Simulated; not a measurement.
# Ge2Nd2O8, PBE: a self-consistent calculation at fixed positions

Program: an electronic-structure code (development build), plane waves with its own PAW datasets. The cell is a known structure type with other elements put in, then strained and with its atoms displaced. It was generated, and needn't be a real material.

## Input

Lengths are in Å, energies in eV and positions fractional. Keys for the starting density, mixing and convergence are left out.

```yaml
crystal:
  lattice:
    - [0.002162, 5.322133, 0.005086]
    - [5.307697, 0.002162, -0.006627]
    - [2.662246, 2.656532, -5.848731]
  atoms:
    - { symbol: Ge, position: [0.99723, 0.993454, 0.004369] }
    - { symbol: Ge, position: [0.761315, 0.259747, 0.499373] }
    - { symbol: Nd, position: [0.509909, 0.497243, 0.992948] }
    - { symbol: Nd, position: [0.230963, 0.730412, 0.499146] }
    - { symbol: O, position: [0.187824, 0.356509, 0.828554] }
    - { symbol: O, position: [0.115182, 0.225249, 0.352948] }
    - { symbol: O, position: [0.967764, 0.798944, 0.868949] }
    - { symbol: O, position: [0.557501, 0.43009, 0.359704] }
    - { symbol: O, position: [0.53497, 0.896554, 0.663644] }
    - { symbol: O, position: [0.650365, 0.019052, 0.158352] }
    - { symbol: O, position: [0.753026, 0.423535, 0.66668] }
    - { symbol: O, position: [0.187926, 0.810113, 0.163266] }
kpoints:
  mp_grid: { grid: [4, 4, 3], shift: [0.5, 0.0, 0.0] }
magnetization:
  spin_polarized: false
scf:
  occupations: { method: fermi_dirac }
  lower_state_search: "off"
hamiltonian:
  pseudopotentials: { kind: paw }
  xc: pbe
basis:
  ecutwfc: 420
```

## Result

- Free energy: -27794.4733 eV per cell, -2316.2061 eV per atom (its zero depends on the PAW datasets)
- Energy extrapolated to zero smearing: -27793.9543 eV per cell
- Valence electrons: 104
- k-points at the start of the run: 24
- Spin: not polarised

Electrons near each atom are the smooth valence density's integral over a sphere (radii in Å: Ge 1.40, Nd 1.40, O 0.95). The spheres may overlap, only waves up to 11 Å⁻¹ are summed, and the values aren't ionic charges.

| Atom | Electrons |
|---|---|
| Ge 1 | 14.71 |
| Ge 2 | 14.62 |
| Nd 3 | 11.32 |
| Nd 4 | 11.34 |
| O 5 | 5.63 |
| O 6 | 5.63 |
| O 7 | 5.73 |
| O 8 | 5.68 |
| O 9 | 5.58 |
| O 10 | 5.65 |
| O 11 | 5.76 |
| O 12 | 5.67 |

Long-wave Fourier components of the smooth valence density, as its integral over the cell times exp(-iG·r), in electrons:

| h k l | d, Å | Re | Im |
|---|---|---|---|
| 0 0 1 | 5.848 | -0.24 | 0.46 |
| 1 0 0 | 4.848 | 3.76 | 2.98 |
| 1 0 1 | 4.841 | 3.09 | -3.05 |
| 0 1 1 | 4.838 | 7.00 | 4.05 |
| 0 1 0 | 4.829 | 0.92 | -3.05 |
| 1 1 1 | 3.760 | 0.83 | 2.03 |
| 1 -1 0 | 3.757 | -0.41 | -1.57 |
| 1 -1 -1 | 3.165 | 30.9 | -0.44 |
| 1 1 2 | 3.163 | 30.9 | 0.92 |
| 1 1 0 | 3.162 | 31.2 | 1.01 |
| 1 -1 1 | 3.156 | 30.5 | -1.54 |
| 1 0 -1 | 3.148 | 11.2 | -7.74 |
| 0 1 2 | 3.146 | 10.1 | -12.3 |
| 1 0 2 | 3.142 | 13.8 | 12.8 |

This state isn't known to be the ground state.
